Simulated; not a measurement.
# FeRh8Tm2, r2SCAN: a self-consistent calculation at fixed positions

Program: an electronic-structure code (development build), plane waves with its own PAW datasets. The cell is a known structure type with other elements put in, at an estimated volume. It was generated, and needn't be a real material.

## Input

Lengths are in Å, energies in eV and positions fractional. Keys for the starting density, mixing and convergence are left out.

```yaml
crystal:
  lattice:
    - [3.960908, 0.0, 0.0]
    - [0.0, 3.960908, 0.0]
    - [0.0, 0.0, 10.372464]
  atoms:
    - { symbol: Fe, position: [0.0, 0.0, 0.0] }
    - { symbol: Rh, position: [0.0, 0.5, 0.1085] }
    - { symbol: Rh, position: [0.5, 0.0, 0.1085] }
    - { symbol: Rh, position: [0.0, 0.5, 0.8915] }
    - { symbol: Rh, position: [0.5, 0.0, 0.8915] }
    - { symbol: Rh, position: [0.5, 0.5, 0.283] }
    - { symbol: Rh, position: [0.5, 0.5, 0.717] }
    - { symbol: Tm, position: [0.0, 0.0, 0.315] }
    - { symbol: Tm, position: [0.0, 0.0, 0.685] }
    - { symbol: Rh, position: [0.0, 0.5, 0.5] }
    - { symbol: Rh, position: [0.5, 0.0, 0.5] }
kpoints:
  mp_grid: { grid: [5, 5, 2], shift: [0.5, 0.5, 0.0] }
magnetization:
  spin_polarized: false
scf:
  occupations: { method: fermi_dirac }
  lower_state_search: standard
hamiltonian:
  pseudopotentials: { kind: paw }
  xc: r2scan
basis:
  ecutwfc: 500
```

## Result

- Free energy: -81650.4100 eV per cell, -7422.7645 eV per atom (its zero depends on the PAW datasets)
- Energy extrapolated to zero smearing: -81649.9435 eV per cell
- Valence electrons: 198
- k-points at the start of the run: 12
- Spin: not polarised

Electrons near each atom are the smooth valence density's integral over a sphere (radii in Å: Fe 1.40, Rh 1.40, Tm 1.40). The spheres may overlap, only waves up to 11 Å⁻¹ are summed, and the values aren't ionic charges.

| Atom | Electrons |
|---|---|
| Fe 1 | 17.42 |
| Rh 2 | 16.80 |
| Rh 3 | 16.80 |
| Rh 4 | 16.80 |
| Rh 5 | 16.80 |
| Rh 6 | 16.33 |
| Rh 7 | 16.33 |
| Tm 8 | 21.21 |
| Tm 9 | 21.21 |
| Rh 10 | 16.32 |
| Rh 11 | 16.32 |

Long-wave Fourier components of the smooth valence density, as its integral over the cell times exp(-iG·r), in electrons:

| h k l | d, Å | Re | Im |
|---|---|---|---|
| 0 0 1 | 10.373 | 9.19 | 0.00 |
| 0 0 2 | 5.186 | 1.36 | 0.00 |
| 0 1 0 | 3.961 | 23.3 | 0.00 |
| 1 0 0 | 3.961 | 23.3 | 0.00 |
| 0 1 1 | 3.700 | 3.90 | 0.00 |
| 0 1 -1 | 3.700 | 3.90 | 0.00 |
| 1 0 1 | 3.700 | 3.90 | 0.00 |
| 1 0 -1 | 3.700 | 3.90 | 0.00 |
| 0 0 3 | 3.458 | 12.6 | 0.00 |
| 0 1 2 | 3.148 | 10.0 | 0.00 |
| 0 1 -2 | 3.148 | 10.0 | 0.00 |
| 1 0 2 | 3.148 | 10.0 | 0.00 |
| 1 0 -2 | 3.148 | 10.0 | 0.00 |
| 1 1 0 | 2.801 | 0.96 | 0.00 |

This state isn't known to be the ground state.
